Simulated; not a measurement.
# Cl4Na2Co2, RPBE +U: a self-consistent calculation at fixed positions

Program: an electronic-structure code (development build), plane waves with its own PAW datasets. The cell is a known structure type with other elements put in, then strained and with its atoms displaced. It was generated, and needn't be a real material.

## Input

Lengths are in Å, energies in eV and positions fractional. Keys for the starting density, mixing and convergence are left out.

```yaml
crystal:
  lattice:
    - [4.160716, 0.004162, -0.017529]
    - [0.004162, 4.16932, 0.008297]
    - [-0.036373, 0.017216, 8.570579]
  atoms:
    - { symbol: Cl, position: [0.756379, 0.236513, 0.011364] }
    - { symbol: Cl, position: [0.23301, 0.762316, 0.986382] }
    - { symbol: Na, position: [0.231483, 0.236747, 0.677378] }
    - { symbol: Na, position: [0.709857, 0.719652, 0.325504] }
    - { symbol: Co, position: [0.243593, 0.241786, 0.090755] }
    - { symbol: Co, position: [0.729448, 0.750723, 0.913232] }
    - { symbol: Cl, position: [0.303634, 0.219327, 0.336919] }
    - { symbol: Cl, position: [0.751923, 0.746148, 0.692758] }
kpoints:
  mp_grid: { grid: [4, 4, 2], shift: [0.0, 0.0, 0.0] }
magnetization:
  spin_polarized: true
  magnetic_field: 314.72
scf:
  occupations: { method: fermi_dirac }
hamiltonian:
  pseudopotentials: { kind: paw }
  xc: rpbe
  hubbard:
    projectors: all-electron-ortho-atomic
    sites: [{ species: Co, l: d, u: 3.58, j: 0.87 }]
basis:
  ecutwfc: 420
```

## Result

- Free energy: -17574.9420 eV per cell, -2196.8677 eV per atom (its zero depends on the PAW datasets)
- Energy extrapolated to zero smearing: -17574.9415 eV per cell
- Valence electrons: 80
- k-points at the start of the run: 20
- Spin: collinear
- Total spin moment of the cell: about 4.0 μB

Electrons near each atom are the smooth valence density's integral over a sphere (radii in Å: Cl 1.28, Na 1.40, Co 1.39). The spheres may overlap, only waves up to 11 Å⁻¹ are summed, and the values aren't ionic charges. The spin moments are the program's own, from other spheres that don't overlap.

| Atom | Electrons | Spin moment, μB |
|---|---|---|
| Cl 1 | 6.67 | 0.09 |
| Cl 2 | 6.67 | 0.10 |
| Na 3 | 8.16 | 0.00 |
| Na 4 | 8.18 | 0.00 |
| Co 5 | 17.26 | 1.69 |
| Co 6 | 17.76 | 1.53 |
| Cl 7 | 6.40 | 0.01 |
| Cl 8 | 6.65 | 0.01 |

Long-wave Fourier components of the smooth valence density, as its integral over the cell times exp(-iG·r), in electrons:

| h k l | d, Å | Re | Im |
|---|---|---|---|
| 0 0 1 | 8.570 | 27.2 | 0.36 |
| 0 0 2 | 4.285 | 7.61 | 1.10 |
| 0 1 0 | 4.169 | 1.68 | 0.02 |
| 1 0 0 | 4.161 | -3.16 | 0.03 |
| 1 0 -1 | 3.755 | 10.3 | -1.79 |
| 0 1 1 | 3.755 | -9.66 | 1.39 |
| 0 1 -1 | 3.743 | 12.3 | 0.32 |
| 1 0 1 | 3.731 | -8.55 | 3.22 |
| 1 0 -2 | 2.998 | 27.6 | 4.65 |
| 0 1 2 | 2.994 | -27.9 | -1.60 |
| 0 1 -2 | 2.982 | 29.9 | 1.08 |
| 1 0 2 | 2.973 | -25.7 | -5.23 |
| 1 1 0 | 2.948 | -37.2 | -6.15 |
| 1 -1 0 | 2.942 | 37.6 | 0.10 |

This state isn't known to be the ground state.
